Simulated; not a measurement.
# CuO, r2SCAN: a self-consistent calculation at fixed positions

Program: an electronic-structure code (development build), plane waves with its own PAW datasets. The cell is a known structure type with other elements put in, at an estimated volume. It was generated, and needn't be a real material.

## Input

Lengths are in Å, energies in eV and positions fractional. Keys for the starting density, mixing and convergence are left out.

```yaml
crystal:
  lattice:
    - [0.0, 2.1700521, 2.1700521]
    - [2.1700521, 0.0, 2.1700521]
    - [2.1700521, 2.1700521, 0.0]
  atoms:
    - { symbol: Cu, position: [0.0, 0.0, 0.0], spin: 1.0 }
    - { symbol: O, position: [0.5, 0.5, 0.5] }
kpoints:
  mp_grid: { grid: [7, 7, 7], shift: [0.0, 0.0, 0.0] }
magnetization:
  spin_polarized: true
scf:
  occupations: { method: fermi_dirac, width: 0.0141 }
hamiltonian:
  pseudopotentials: { kind: paw }
  xc: r2scan
basis:
  ecutwfc: 500
```

## Result

- Free energy: -7198.2969 eV per cell, -3599.1484 eV per atom (its zero depends on the PAW datasets)
- Energy extrapolated to zero smearing: -7198.2964 eV per cell
- Valence electrons: 25
- k-points at the start of the run: 20
- Spin: collinear
- Total spin moment of the cell: about 1.0 μB

Electrons near each atom are the smooth valence density's integral over a sphere (radii in Å: Cu 1.40, O 0.95). The spheres may overlap, only waves up to 11 Å⁻¹ are summed, and the values aren't ionic charges. The spin moments are the program's own, from other spheres that don't overlap.

| Atom | Electrons | Spin moment, μB |
|---|---|---|
| Cu 1 | 18.41 | 0.64 |
| O 2 | 5.69 | 0.38 |

Long-wave Fourier components of the smooth valence density, as its integral over the cell times exp(-iG·r), in electrons:

| h k l | d, Å | Re | Im |
|---|---|---|---|
| 0 0 1 | 2.506 | 9.36 | 0.00 |
| 0 1 0 | 2.506 | 9.36 | 0.00 |
| 1 0 0 | 2.506 | 9.36 | 0.00 |
| 1 1 1 | 2.506 | 9.36 | 0.00 |
| 0 1 1 | 2.170 | 15.4 | 0.00 |
| 1 0 1 | 2.170 | 15.4 | 0.00 |
| 1 1 0 | 2.170 | 15.4 | 0.00 |
| 1 2 1 | 1.534 | 10.8 | 0.00 |
| 2 1 1 | 1.534 | 10.8 | 0.00 |
| 0 1 -1 | 1.534 | 10.8 | 0.00 |
| 1 0 -1 | 1.534 | 10.8 | 0.00 |
| 1 1 2 | 1.534 | 10.8 | 0.00 |
| 1 -1 0 | 1.534 | 10.8 | 0.00 |
| 0 1 2 | 1.309 | 6.00 | 0.00 |

This state isn't known to be the ground state.
